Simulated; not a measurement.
# Cr4Sn8, r2SCAN +U: a self-consistent calculation at fixed positions

Program: an electronic-structure code (development build), plane waves with its own PAW datasets. The cell is strained, with displaced atoms. It was generated, and needn't be a real material.

## Input

Lengths are in Å, energies in eV and positions fractional. Keys for the starting density, mixing and convergence are left out.

```yaml
crystal:
  lattice:
    - [0.058699, 5.469675, -0.061462]
    - [-0.092965, -2.839199, 9.14574]
    - [4.899646, 2.785984, -0.063376]
  atoms:
    - { symbol: Cr, position: [0.859984, 0.7507, 0.024733] }
    - { symbol: Cr, position: [0.125153, 0.271849, 0.038671] }
    - { symbol: Cr, position: [0.375323, 0.756379, 0.512333] }
    - { symbol: Cr, position: [0.130417, 0.222035, 0.506794] }
    - { symbol: Sn, position: [0.552053, 0.14773, 0.992651] }
    - { symbol: Sn, position: [0.446463, 0.829722, 0.013249] }
    - { symbol: Sn, position: [0.652274, 0.324315, 0.490434] }
    - { symbol: Sn, position: [0.883559, 0.691651, 0.478974] }
    - { symbol: Sn, position: [0.846142, 0.008659, 0.328251] }
    - { symbol: Sn, position: [0.171914, 0.978994, 0.677436] }
    - { symbol: Sn, position: [0.442548, 0.508482, 0.159067] }
    - { symbol: Sn, position: [0.055578, 0.482742, 0.828367] }
kpoints:
  mp_grid: { grid: [4, 2, 4], shift: [0.0, 0.5, 0.5] }
magnetization:
  spin_polarized: false
scf:
  occupations: { method: fermi_dirac }
  lower_state_search: "off"
hamiltonian:
  pseudopotentials: { kind: paw }
  xc: r2scan
  hubbard: { projectors: atomic, sites: [{ species: Cr, l: d, u_eff: 5.13 }] }
basis:
  ecutwfc: 500
```

## Result

- Free energy: -61815.3478 eV per cell, -5151.2790 eV per atom (its zero depends on the PAW datasets)
- Energy extrapolated to zero smearing: -61815.2574 eV per cell
- Valence electrons: 168
- k-points at the start of the run: 16
- Spin: not polarised

Electrons near each atom are the smooth valence density's integral over a sphere (radii in Å: Cr 1.40, Sn 1.40). The spheres may overlap, only waves up to 11 Å⁻¹ are summed, and the values aren't ionic charges.

| Atom | Electrons |
|---|---|
| Cr 1 | 13.51 |
| Cr 2 | 13.37 |
| Cr 3 | 13.47 |
| Cr 4 | 13.40 |
| Sn 5 | 12.28 |
| Sn 6 | 12.34 |
| Sn 7 | 12.27 |
| Sn 8 | 12.32 |
| Sn 9 | 12.36 |
| Sn 10 | 12.39 |
| Sn 11 | 12.33 |
| Sn 12 | 12.26 |

Eigenvalues of the Hubbard occupation matrices (for one spin):

- Cr 1 3d: 0.26 0.31 0.85 0.86 0.90
- Cr 2 3d: 0.16 0.22 0.87 0.88 0.91
- Cr 3 3d: 0.22 0.30 0.83 0.88 0.90
- Cr 4 3d: 0.19 0.25 0.86 0.88 0.90

Long-wave Fourier components of the smooth valence density, as its integral over the cell times exp(-iG·r), in electrons:

| h k l | d, Å | Re | Im |
|---|---|---|---|
| 0 1 0 | 9.113 | 4.58 | 2.15 |
| 0 0 1 | 4.869 | 0.72 | -5.19 |
| 1 -1 1 | 4.682 | 11.2 | -8.98 |
| 1 0 1 | 4.622 | 5.58 | 10.6 |
| 1 -1 0 | 4.589 | 8.76 | 5.92 |
| 1 0 0 | 4.560 | 8.03 | -8.15 |
| 0 2 0 | 4.556 | -26.3 | 3.16 |
| 0 1 -1 | 4.319 | -4.50 | -0.83 |
| 0 1 1 | 4.271 | -4.00 | 0.88 |
| 1 -2 1 | 3.821 | -3.82 | -9.52 |
| 1 -2 0 | 3.754 | -5.29 | 4.07 |
| 1 1 1 | 3.724 | -13.4 | 1.55 |
| 1 1 0 | 3.707 | -8.24 | -5.67 |
| 0 2 -1 | 3.349 | 9.64 | -1.37 |

This state isn't known to be the ground state.
